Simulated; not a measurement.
# Cu2O4H4, a composed functional: a self-consistent calculation at fixed positions

Program: an electronic-structure code (development build), plane waves with its own PAW datasets. The cell is strained, with displaced atoms. It was generated, and needn't be a real material.

## Input

Lengths are in Å, energies in eV and positions fractional. Keys for the starting density, mixing and convergence are left out.

```yaml
crystal:
  lattice:
    - [3.013389, 0.007063, -0.00483]
    - [1.494001, -5.310025, 0.115036]
    - [0.008615, 0.116561, -5.267718]
  atoms:
    - { symbol: Cu, position: [0.194485, 0.632655, 0.746336] }
    - { symbol: Cu, position: [0.818272, 0.362304, 0.251456] }
    - { symbol: O, position: [0.551692, 0.883274, 0.744652] }
    - { symbol: O, position: [0.442923, 0.113079, 0.249755] }
    - { symbol: O, position: [0.788441, 0.403016, 0.796645] }
    - { symbol: O, position: [0.200128, 0.598148, 0.300734] }
    - { symbol: H, position: [0.506127, 0.993008, 0.593087] }
    - { symbol: H, position: [0.494231, 0.008068, 0.077748] }
    - { symbol: H, position: [0.907354, 0.204357, 0.804142] }
    - { symbol: H, position: [0.095425, 0.799439, 0.306953] }
kpoints:
  mp_grid: { grid: [6, 4, 4], shift: [0.5, 0.0, 0.0] }
magnetization:
  spin_polarized: false
scf:
  occupations: { method: fermi_dirac }
  lower_state_search: "off"
hamiltonian:
  pseudopotentials: { kind: paw }
  xc: { exchange: { pbe: 0.19, rpw86: 0.81 }, correlation: lda }
basis:
  ecutwfc: 420
```

## Result

- Free energy: -15743.7045 eV per cell, -1574.3704 eV per atom (its zero depends on the PAW datasets)
- Energy extrapolated to zero smearing: -15743.6419 eV per cell
- Valence electrons: 66
- k-points at the start of the run: 48
- Spin: not polarised

Electrons near each atom are the smooth valence density's integral over a sphere (radii in Å: Cu 1.40, O 0.95, H 0.66). The spheres may overlap, only waves up to 11 Å⁻¹ are summed, and the values aren't ionic charges.

| Atom | Electrons |
|---|---|
| Cu 1 | 18.84 |
| Cu 2 | 18.81 |
| O 3 | 5.83 |
| O 4 | 5.79 |
| O 5 | 5.78 |
| O 6 | 5.77 |
| H 7 | 0.95 |
| H 8 | 0.89 |
| H 9 | 0.85 |
| H 10 | 0.83 |

Long-wave Fourier components of the smooth valence density, as its integral over the cell times exp(-iG·r), in electrons:

| h k l | d, Å | Re | Im |
|---|---|---|---|
| 0 1 0 | 5.310 | -21.4 | -0.23 |
| 0 0 1 | 5.264 | -0.83 | 0.10 |
| 0 1 -1 | 3.824 | 24.1 | -2.06 |
| 0 1 1 | 3.658 | -23.1 | -2.94 |
| 1 0 0 | 2.902 | 4.74 | -0.49 |
| 1 1 0 | 2.895 | 7.15 | -0.46 |
| 0 2 0 | 2.655 | 0.52 | -0.08 |
| 0 0 2 | 2.632 | -42.2 | 3.78 |
| 1 0 1 | 2.558 | 14.2 | 1.23 |
| 1 1 -1 | 2.547 | 13.3 | -3.37 |
| 1 1 1 | 2.527 | -13.4 | -1.64 |
| 1 0 -1 | 2.526 | -14.5 | 3.83 |
| 0 2 -1 | 2.414 | -11.7 | 1.23 |
| 0 1 -2 | 2.401 | 15.8 | 4.24 |

This state isn't known to be the ground state.
